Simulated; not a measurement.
# K3CoF6, revPBE +U: a self-consistent calculation at fixed positions

Program: an electronic-structure code (development build), plane waves with its own PAW datasets. The cell is a known structure type with other elements put in, at an estimated volume. It was generated, and needn't be a real material.

## Input

Lengths are in Å, energies in eV and positions fractional. Keys for the starting density, mixing and convergence are left out.

```yaml
crystal:
  lattice:
    - [0.0, 4.328905, 4.328905]
    - [4.328905, 0.0, 4.328905]
    - [4.328905, 4.328905, 0.0]
  atoms:
    - { symbol: K, position: [0.25, 0.25, 0.25] }
    - { symbol: K, position: [0.75, 0.75, 0.75] }
    - { symbol: K, position: [0.0, 0.0, 0.0] }
    - { symbol: Co, position: [0.5, 0.5, 0.5] }
    - { symbol: F, position: [0.7098, 0.2902, 0.2902] }
    - { symbol: F, position: [0.2902, 0.7098, 0.2902] }
    - { symbol: F, position: [0.2902, 0.7098, 0.7098] }
    - { symbol: F, position: [0.7098, 0.2902, 0.7098] }
    - { symbol: F, position: [0.2902, 0.2902, 0.7098] }
    - { symbol: F, position: [0.7098, 0.7098, 0.2902] }
kpoints:
  mp_grid: { grid: [4, 4, 4], shift: [0.0, 0.0, 0.0] }
magnetization:
  spin_polarized: true
  magnetic_field: -78.35
scf:
  occupations: { method: fermi_dirac, width: 0.0529 }
hamiltonian:
  pseudopotentials: { kind: paw }
  xc: revpbe
  hubbard:
    projectors: all-electron-ortho-atomic
    sites: [{ species: Co, l: d, u_eff: 4.2 }]
basis:
  ecutwfc: 420
```

## Result

- Free energy: -14617.2624 eV per cell, -1461.7262 eV per atom (its zero depends on the PAW datasets)
- Energy extrapolated to zero smearing: -14617.2624 eV per cell
- Valence electrons: 86
- k-points at the start of the run: 8
- Spin: collinear, with every site's spin moment under 0.01 μB

Electrons near each atom are the smooth valence density's integral over a sphere (radii in Å: K 1.40, Co 1.39, F 0.96). The spheres may overlap, only waves up to 11 Å⁻¹ are summed, and the values aren't ionic charges.

| Atom | Electrons |
|---|---|
| K 1 | 7.81 |
| K 2 | 7.81 |
| K 3 | 7.92 |
| Co 4 | 18.59 |
| F 5 | 6.74 |
| F 6 | 6.74 |
| F 7 | 6.74 |
| F 8 | 6.74 |
| F 9 | 6.74 |
| F 10 | 6.74 |

Eigenvalues of the Hubbard occupation matrices (spin up; spin down):

- Co 4 3d: 0.28 0.28 1.00 1.00 1.00; 0.28 0.28 1.00 1.00 1.00

Long-wave Fourier components of the smooth valence density, as its integral over the cell times exp(-iG·r), in electrons:

| h k l | d, Å | Re | Im |
|---|---|---|---|
| 0 0 1 | 4.999 | -17.6 | 0.00 |
| 0 1 0 | 4.999 | -17.6 | 0.00 |
| 1 0 0 | 4.999 | -17.6 | 0.00 |
| 1 1 1 | 4.999 | -17.6 | 0.00 |
| 0 1 1 | 4.329 | 22.0 | 0.00 |
| 1 0 1 | 4.329 | 22.0 | 0.00 |
| 1 1 0 | 4.329 | 22.0 | 0.00 |
| 1 2 1 | 3.061 | 19.5 | 0.00 |
| 2 1 1 | 3.061 | 19.5 | 0.00 |
| 0 1 -1 | 3.061 | 19.5 | 0.00 |
| 1 0 -1 | 3.061 | 19.5 | 0.00 |
| 1 1 2 | 3.061 | 19.5 | 0.00 |
| 1 -1 0 | 3.061 | 19.5 | 0.00 |
| 1 1 -1 | 2.610 | -5.11 | 0.00 |

This state isn't known to be the ground state.
